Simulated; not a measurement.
# S4Rb2Nb2, r2SCAN: a self-consistent calculation at fixed positions

Program: an electronic-structure code (development build), plane waves with its own PAW datasets. The cell is a known structure type with other elements put in, then strained and with its atoms displaced. It was generated, and needn't be a real material.

## Input

Lengths are in Å, energies in eV and positions fractional. Keys for the starting density, mixing and convergence are left out.

```yaml
crystal:
  lattice:
    - [1.755185, 3.020238, -0.023603]
    - [-1.743752, 3.013637, -0.040097]
    - [0.079979, -0.178335, 17.182357]
  atoms:
    - { symbol: S, position: [0.286911, 0.423104, 0.154083] }
    - { symbol: S, position: [0.548803, 0.765179, 0.651759] }
    - { symbol: S, position: [0.260662, 0.355195, 0.338281] }
    - { symbol: S, position: [0.694904, 0.615305, 0.828633] }
    - { symbol: Rb, position: [0.0725, 0.854421, 0.004386] }
    - { symbol: Rb, position: [0.007338, 0.053366, 0.496612] }
    - { symbol: Nb, position: [0.978036, 0.039968, 0.247436] }
    - { symbol: Nb, position: [0.943566, 0.996304, 0.753598] }
kpoints:
  mp_grid: { grid: [6, 6, 1], shift: [0.5, 0.5, 0.0] }
magnetization:
  spin_polarized: false
scf:
  occupations: { method: fermi_dirac }
  lower_state_search: "off"
hamiltonian:
  pseudopotentials: { kind: paw }
  xc: r2scan
basis:
  ecutwfc: 500
```

## Result

- Free energy: -19315.1821 eV per cell, -2414.3978 eV per atom (its zero depends on the PAW datasets)
- Energy extrapolated to zero smearing: -19315.1740 eV per cell
- Valence electrons: 68
- k-points at the start of the run: 18
- Spin: not polarised

Electrons near each atom are the smooth valence density's integral over a sphere (radii in Å: S 1.32, Rb 1.40, Nb 1.40). The spheres may overlap, only waves up to 11 Å⁻¹ are summed, and the values aren't ionic charges.

| Atom | Electrons |
|---|---|
| S 1 | 5.47 |
| S 2 | 5.38 |
| S 3 | 5.49 |
| S 4 | 5.69 |
| Rb 5 | 7.51 |
| Rb 6 | 7.50 |
| Nb 7 | 11.27 |
| Nb 8 | 11.45 |

Long-wave Fourier components of the smooth valence density, as its integral over the cell times exp(-iG·r), in electrons:

| h k l | d, Å | Re | Im |
|---|---|---|---|
| 0 0 1 | 17.179 | 0.10 | -0.29 |
| 0 0 2 | 8.589 | -17.2 | -0.79 |
| 0 0 3 | 5.726 | -1.27 | -1.65 |
| 0 0 4 | 4.295 | 19.1 | -2.15 |
| 0 0 5 | 3.436 | 2.58 | -0.73 |
| 1 0 0 | 3.032 | 16.9 | -0.71 |
| 0 1 0 | 3.022 | 14.1 | 1.51 |
| 1 1 0 | 3.016 | 16.0 | 1.44 |
| 1 0 -1 | 2.987 | 9.26 | 1.80 |
| 0 1 -1 | 2.985 | 5.48 | 2.52 |
| 1 0 1 | 2.985 | -8.00 | -3.61 |
| 1 1 -1 | 2.982 | -3.55 | 4.26 |
| 0 1 1 | 2.966 | -10.8 | 6.15 |
| 1 1 1 | 2.960 | 5.32 | 4.05 |

This state isn't known to be the ground state.
